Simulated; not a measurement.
# F12MgPdSc2, LDA: a self-consistent calculation at fixed positions

Program: an electronic-structure code (development build), plane waves with its own PAW datasets. The cell is a stack of two films. It was generated, and needn't be a real material.

## Input

Lengths are in Å, energies in eV and positions fractional. Keys for the starting density, mixing and convergence are left out.

```yaml
crystal:
  lattice:
    - [5.226606, 0.171026, -0.00585]
    - [-2.778601, -4.836714, -0.028395]
    - [-0.010831, 0.059995, 8.949196]
  atoms:
    - { symbol: F, position: [0.197846, 0.068431, 0.082718] }
    - { symbol: F, position: [0.085529, 0.887759, 0.345335] }
    - { symbol: F, position: [0.676681, 0.9838, 0.189965] }
    - { symbol: F, position: [0.964755, 0.27539, 0.389151] }
    - { symbol: F, position: [0.091155, 0.480373, 0.136189] }
    - { symbol: F, position: [0.460365, 0.369373, 0.28099] }
    - { symbol: Mg, position: [0.388725, 0.787538, 0.031058] }
    - { symbol: Pd, position: [0.094162, 0.173736, 0.247484] }
    - { symbol: Sc, position: [0.94761, 0.959914, 0.927494] }
    - { symbol: Sc, position: [0.241917, 0.586836, 0.698568] }
    - { symbol: F, position: [0.539105, 0.908947, 0.570515] }
    - { symbol: F, position: [0.51077, 0.722101, 0.870029] }
    - { symbol: F, position: [0.052766, 0.790222, 0.747939] }
    - { symbol: F, position: [0.952, 0.269776, 0.810591] }
    - { symbol: F, position: [0.003319, 0.427039, 0.512363] }
    - { symbol: F, position: [0.457738, 0.371817, 0.636748] }
kpoints:
  mp_grid: { grid: [4, 4, 2], shift: [0.0, 0.5, 0.0] }
magnetization:
  spin_polarized: false
scf:
  occupations: { method: fermi_dirac }
  lower_state_search: "off"
hamiltonian:
  pseudopotentials: { kind: paw }
  xc: lda
basis:
  ecutwfc: 420
```

## Result

- Free energy: -22445.0143 eV per cell, -1402.8134 eV per atom (its zero depends on the PAW datasets)
- Energy extrapolated to zero smearing: -22444.9673 eV per cell
- Valence electrons: 134
- k-points at the start of the run: 16
- Spin: not polarised

Electrons near each atom are the smooth valence density's integral over a sphere (radii in Å: F 0.96, Mg 1.40, Pd 1.40, Sc 1.40). The spheres may overlap, only waves up to 11 Å⁻¹ are summed, and the values aren't ionic charges.

| Atom | Electrons |
|---|---|
| F 1 | 6.94 |
| F 2 | 6.69 |
| F 3 | 6.73 |
| F 4 | 7.16 |
| F 5 | 6.73 |
| F 6 | 6.86 |
| Mg 7 | 10.42 |
| Pd 8 | 20.12 |
| Sc 9 | 10.40 |
| Sc 10 | 10.61 |
| F 11 | 6.63 |
| F 12 | 6.86 |
| F 13 | 6.71 |
| F 14 | 6.73 |
| F 15 | 6.92 |
| F 16 | 6.61 |

Long-wave Fourier components of the smooth valence density, as its integral over the cell times exp(-iG·r), in electrons:

| h k l | d, Å | Re | Im |
|---|---|---|---|
| 0 0 1 | 8.949 | 6.91 | -9.54 |
| 0 1 0 | 4.743 | 9.96 | -5.81 |
| 1 -1 0 | 4.708 | 5.95 | 30.8 |
| 0 0 2 | 4.474 | -19.7 | -5.62 |
| 1 0 0 | 4.447 | 22.8 | -25.7 |
| 0 1 -1 | 4.214 | 39.4 | 26.9 |
| 1 -1 1 | 4.173 | 6.93 | -7.98 |
| 0 1 1 | 4.168 | -8.90 | -1.35 |
| 1 -1 -1 | 4.160 | 7.62 | 18.7 |
| 1 0 -1 | 3.996 | 5.23 | 7.26 |
| 1 0 1 | 3.968 | -5.34 | -14.8 |
| 0 1 -2 | 3.277 | 3.14 | 7.74 |
| 1 -1 2 | 3.250 | -15.1 | 12.5 |
| 1 -1 -2 | 3.237 | -17.5 | -11.3 |

This state isn't known to be the ground state.
